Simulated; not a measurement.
# Sc6Ni2C8, r2SCAN: a self-consistent calculation at fixed positions

Program: an electronic-structure code (development build), plane waves with its own PAW datasets. The cell is a known structure type with other elements put in, then strained and with its atoms displaced. It was generated, and needn't be a real material.

## Input

Lengths are in Å, energies in eV and positions fractional. Keys for the starting density, mixing and convergence are left out.

```yaml
crystal:
  lattice:
    - [0.031629, 4.422358, -0.01912]
    - [6.480725, -2.166069, -0.062803]
    - [1.828896, 0.039578, -6.22934]
  atoms:
    - { symbol: Sc, position: [0.491985, 0.012478, 0.995717] }
    - { symbol: Sc, position: [0.524662, 0.999215, 0.493989] }
    - { symbol: Sc, position: [0.16111, 0.354333, 0.913438] }
    - { symbol: Sc, position: [0.795333, 0.639143, 0.087546] }
    - { symbol: Sc, position: [0.22615, 0.39735, 0.399875] }
    - { symbol: Sc, position: [0.859872, 0.649953, 0.600294] }
    - { symbol: Ni, position: [0.022919, 0.022654, 0.746732] }
    - { symbol: Ni, position: [0.016234, 0.997679, 0.283998] }
    - { symbol: C, position: [0.820049, 0.277938, 0.652045] }
    - { symbol: C, position: [0.521982, 0.763602, 0.325575] }
    - { symbol: C, position: [0.2042, 0.740487, 0.340391] }
    - { symbol: C, position: [0.512602, 0.259145, 0.678179] }
    - { symbol: C, position: [0.558636, 0.743155, 0.824413] }
    - { symbol: C, position: [0.779705, 0.240254, 0.205656] }
    - { symbol: C, position: [0.509285, 0.281668, 0.182094] }
    - { symbol: C, position: [0.249993, 0.756089, 0.815353] }
kpoints:
  mp_grid: { grid: [4, 3, 3], shift: [0.5, 0.0, 0.5] }
magnetization:
  spin_polarized: false
scf:
  occupations: { method: fermi_dirac }
  lower_state_search: "off"
hamiltonian:
  pseudopotentials: { kind: paw }
  xc: r2scan
basis:
  ecutwfc: 500
```

## Result

- Free energy: -26553.1532 eV per cell, -1659.5721 eV per atom (its zero depends on the PAW datasets)
- Energy extrapolated to zero smearing: -26553.0228 eV per cell
- Valence electrons: 134
- k-points at the start of the run: 18
- Spin: not polarised

Electrons near each atom are the smooth valence density's integral over a sphere (radii in Å: Sc 1.40, Ni 1.38, C 1.06). The spheres may overlap, only waves up to 11 Å⁻¹ are summed, and the values aren't ionic charges.

| Atom | Electrons |
|---|---|
| Sc 1 | 9.91 |
| Sc 2 | 10.20 |
| Sc 3 | 9.75 |
| Sc 4 | 9.89 |
| Sc 5 | 9.91 |
| Sc 6 | 10.02 |
| Ni 7 | 17.92 |
| Ni 8 | 17.98 |
| C 9 | 4.34 |
| C 10 | 4.30 |
| C 11 | 4.33 |
| C 12 | 4.30 |
| C 13 | 4.24 |
| C 14 | 4.39 |
| C 15 | 4.35 |
| C 16 | 4.18 |

Long-wave Fourier components of the smooth valence density, as its integral over the cell times exp(-iG·r), in electrons:

| h k l | d, Å | Re | Im |
|---|---|---|---|
| 0 1 0 | 6.213 | 26.2 | -0.94 |
| 0 0 1 | 6.208 | -4.76 | -0.04 |
| 0 1 1 | 5.220 | -1.57 | -0.80 |
| 1 0 0 | 4.181 | 18.5 | -2.09 |
| 1 -1 0 | 4.152 | 18.0 | -0.95 |
| 0 1 -1 | 3.863 | -4.46 | -2.48 |
| 1 0 1 | 3.652 | -3.65 | 4.12 |
| 1 -1 -1 | 3.604 | 0.29 | 0.12 |
| 1 -1 1 | 3.316 | -0.70 | -1.10 |
| 1 0 -1 | 3.308 | -4.12 | -2.47 |
| 0 2 1 | 3.174 | 0.44 | -4.42 |
| 0 1 2 | 3.172 | -17.2 | 7.90 |
| 0 2 0 | 3.106 | 17.7 | -2.66 |
| 0 0 2 | 3.104 | -14.8 | 6.64 |

This state isn't known to be the ground state.
